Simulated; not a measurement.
# InAuPr, PBE: a self-consistent calculation at fixed positions

Program: an electronic-structure code (development build), plane waves with its own PAW datasets. The cell is a crystal's, with a point defect. It was generated, and needn't be a real material.

## Input

Lengths are in Å, energies in eV and positions fractional. Keys for the starting density, mixing and convergence are left out.

```yaml
crystal:
  lattice:
    - [0.012246, 3.455026, 3.467053]
    - [3.4866, -0.008826, 3.488124]
    - [3.47965, 3.469148, -0.001876]
  atoms:
    - { symbol: In, position: [0.950725, 0.897004, 0.061885] }
    - { symbol: Au, position: [0.214709, 0.29545, 0.253242] }
    - { symbol: Pr, position: [0.556224, 0.469026, 0.528016] }
kpoints:
  mp_grid: { grid: [5, 5, 5], shift: [0.0, 0.5, 0.5] }
magnetization:
  spin_polarized: false
scf:
  occupations: { method: fermi_dirac }
  lower_state_search: "off"
hamiltonian:
  pseudopotentials: { kind: paw }
  xc: pbe
basis:
  ecutwfc: 420
```

## Result

- Free energy: -25681.5534 eV per cell, -8560.5178 eV per atom (its zero depends on the PAW datasets)
- Energy extrapolated to zero smearing: -25681.3206 eV per cell
- Valence electrons: 45
- k-points at the start of the run: 63
- Spin: not polarised

Electrons near each atom are the smooth valence density's integral over a sphere (radii in Å: In 1.40, Au 1.40, Pr 1.40). The spheres may overlap, only waves up to 11 Å⁻¹ are summed, and the values aren't ionic charges.

| Atom | Electrons |
|---|---|
| In 1 | 11.65 |
| Au 2 | 18.07 |
| Pr 3 | 10.51 |

Long-wave Fourier components of the smooth valence density, as its integral over the cell times exp(-iG·r), in electrons:

| h k l | d, Å | Re | Im |
|---|---|---|---|
| 0 1 0 | 4.026 | -4.25 | -9.66 |
| 0 0 1 | 4.015 | 0.70 | -16.5 |
| 1 1 1 | 4.012 | 1.72 | 21.9 |
| 1 0 0 | 3.993 | 4.83 | -8.41 |
| 1 1 0 | 3.478 | -1.65 | 6.69 |
| 0 1 1 | 3.477 | 2.42 | 6.26 |
| 1 0 1 | 3.466 | 1.39 | -6.68 |
| 1 2 1 | 2.466 | 15.0 | 1.74 |
| 0 1 -1 | 2.463 | 16.0 | 4.22 |
| 1 1 2 | 2.457 | 19.0 | -1.88 |
| 1 -1 0 | 2.453 | 17.4 | 0.53 |
| 1 0 -1 | 2.452 | 17.7 | 5.50 |
| 2 1 1 | 2.447 | 16.2 | 3.47 |
| 1 2 0 | 2.103 | -0.40 | 12.0 |

This state isn't known to be the ground state.
